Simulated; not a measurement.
# Ga2F6, a composed functional: a self-consistent calculation at fixed positions

Program: an electronic-structure code (development build), plane waves with its own PAW datasets. The cell is strained, with displaced atoms. It was generated, and needn't be a real material.

## Input

Lengths are in Å, energies in eV and positions fractional. Keys for the starting density, mixing and convergence are left out.

```yaml
crystal:
  lattice:
    - [4.977107, -0.04767, -0.165972]
    - [-2.529837, 4.481448, -0.009468]
    - [-2.645702, 1.417476, 4.391598]
  atoms:
    - { symbol: Ga, position: [0.974441, 0.013729, 0.997818] }
    - { symbol: Ga, position: [0.493017, 0.51651, 0.479971] }
    - { symbol: F, position: [0.148434, 0.620978, 0.271042] }
    - { symbol: F, position: [0.40303, 0.343305, 0.176468] }
    - { symbol: F, position: [0.791724, 0.864913, 0.262865] }
    - { symbol: F, position: [0.830208, 0.328551, 0.726703] }
    - { symbol: F, position: [0.666246, 0.778848, 0.758581] }
    - { symbol: F, position: [0.235712, 0.13331, 0.746784] }
kpoints:
  mp_grid: { grid: [5, 4, 4], shift: [0.5, 0.0, 0.0] }
magnetization:
  spin_polarized: false
scf:
  occupations: { method: gaussian, width: 0.0271 }
  lower_state_search: "off"
hamiltonian:
  pseudopotentials: { kind: paw }
  xc: { exchange: { slater: 0.7, rpw86: 0.3 }, correlation: pbesol }
basis:
  ecutwfc: 420
```

## Result

- Free energy: -12215.1099 eV per cell, -1526.8887 eV per atom (its zero depends on the PAW datasets)
- Energy extrapolated to zero smearing: -12215.1099 eV per cell
- Valence electrons: 68
- k-points at the start of the run: 42
- Spin: not polarised

Electrons near each atom are the smooth valence density's integral over a sphere (radii in Å: Ga 1.40, F 0.96). The spheres may overlap, only waves up to 11 Å⁻¹ are summed, and the values aren't ionic charges.

| Atom | Electrons |
|---|---|
| Ga 1 | 13.84 |
| Ga 2 | 13.28 |
| F 3 | 6.78 |
| F 4 | 6.68 |
| F 5 | 6.76 |
| F 6 | 6.78 |
| F 7 | 6.78 |
| F 8 | 6.68 |

Long-wave Fourier components of the smooth valence density, as its integral over the cell times exp(-iG·r), in electrons:

| h k l | d, Å | Re | Im |
|---|---|---|---|
| 0 0 1 | 4.329 | 0.86 | -0.45 |
| 0 1 0 | 4.270 | -1.46 | -0.09 |
| 1 -1 -1 | 4.197 | 2.33 | 2.12 |
| 1 0 0 | 3.990 | 0.52 | 3.15 |
| 1 0 -1 | 3.723 | 22.4 | -0.81 |
| 0 1 1 | 3.602 | 26.2 | 3.19 |
| 1 -1 0 | 3.568 | 27.0 | 5.61 |
| 0 1 -1 | 2.679 | 9.12 | -9.20 |
| 1 -1 -2 | 2.657 | 13.4 | 1.35 |
| 1 -2 -1 | 2.573 | 2.69 | 2.76 |
| 1 1 0 | 2.526 | 8.77 | 4.66 |
| 1 0 1 | 2.499 | 7.92 | 1.19 |
| 2 -1 -1 | 2.484 | -0.76 | 5.16 |
| 1 0 -2 | 2.305 | -0.38 | -2.80 |

This state isn't known to be the ground state.
